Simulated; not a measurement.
# Ni3S2Sn2, RPBE: a self-consistent calculation at fixed positions

Program: an electronic-structure code (development build), plane waves with its own PAW datasets. The cell is disordered. It was generated, and needn't be a real material.

## Input

Lengths are in Å, energies in eV and positions fractional. Keys for the starting density, mixing and convergence are left out.

```yaml
crystal:
  lattice:
    - [4.881985, 0.055763, 0.042638]
    - [-0.401549, 4.960151, -1.658866]
    - [-0.74819, -0.507598, 5.120498]
  atoms:
    - { symbol: Ni, position: [0.215696, 0.671862, 0.539286] }
    - { symbol: Ni, position: [0.535496, 0.126012, 0.658454] }
    - { symbol: Ni, position: [0.743909, 0.706626, 0.722886] }
    - { symbol: S, position: [0.461629, 0.677429, 0.106913] }
    - { symbol: S, position: [0.991137, 0.865255, 0.217283] }
    - { symbol: Sn, position: [0.379752, 0.200503, 0.174577] }
    - { symbol: Sn, position: [0.059347, 0.311718, 0.751838] }
kpoints:
  mp_grid: { grid: [4, 4, 4], shift: [0.5, 0.5, 0.0] }
magnetization:
  spin_polarized: false
scf:
  occupations: { method: fermi_dirac }
  lower_state_search: "off"
hamiltonian:
  pseudopotentials: { kind: paw }
  xc: rpbe
basis:
  ecutwfc: 420
```

## Result

- Free energy: -31407.8408 eV per cell, -4486.8344 eV per atom (its zero depends on the PAW datasets)
- Energy extrapolated to zero smearing: -31407.7432 eV per cell
- Valence electrons: 94
- k-points at the start of the run: 32
- Spin: not polarised

Electrons near each atom are the smooth valence density's integral over a sphere (radii in Å: Ni 1.38, S 1.32, Sn 1.40). The spheres may overlap, only waves up to 11 Å⁻¹ are summed, and the values aren't ionic charges.

| Atom | Electrons |
|---|---|
| Ni 1 | 17.50 |
| Ni 2 | 17.54 |
| Ni 3 | 17.37 |
| S 4 | 5.32 |
| S 5 | 5.32 |
| Sn 6 | 12.29 |
| Sn 7 | 12.38 |

Long-wave Fourier components of the smooth valence density, as its integral over the cell times exp(-iG·r), in electrons:

| h k l | d, Å | Re | Im |
|---|---|---|---|
| 1 0 0 | 4.793 | -10.4 | -8.35 |
| 0 1 0 | 4.781 | -0.45 | 4.60 |
| 0 0 1 | 4.706 | -17.5 | 27.3 |
| 0 1 -1 | 4.354 | 5.30 | -6.02 |
| 1 0 -1 | 3.704 | 16.4 | 4.38 |
| 1 -1 0 | 3.637 | -5.31 | -5.55 |
| 1 1 -1 | 3.294 | -8.63 | 4.97 |
| 1 1 0 | 3.179 | -19.8 | 14.7 |
| 1 -1 1 | 3.157 | 12.7 | -6.21 |
| 1 0 1 | 3.094 | -14.8 | 6.96 |
| 0 1 1 | 2.828 | -1.66 | -12.9 |
| 1 -1 -1 | 2.662 | 23.1 | 3.63 |
| 0 2 -1 | 2.601 | -6.86 | 26.9 |
| 0 1 -2 | 2.564 | -3.65 | 17.0 |

This state isn't known to be the ground state.
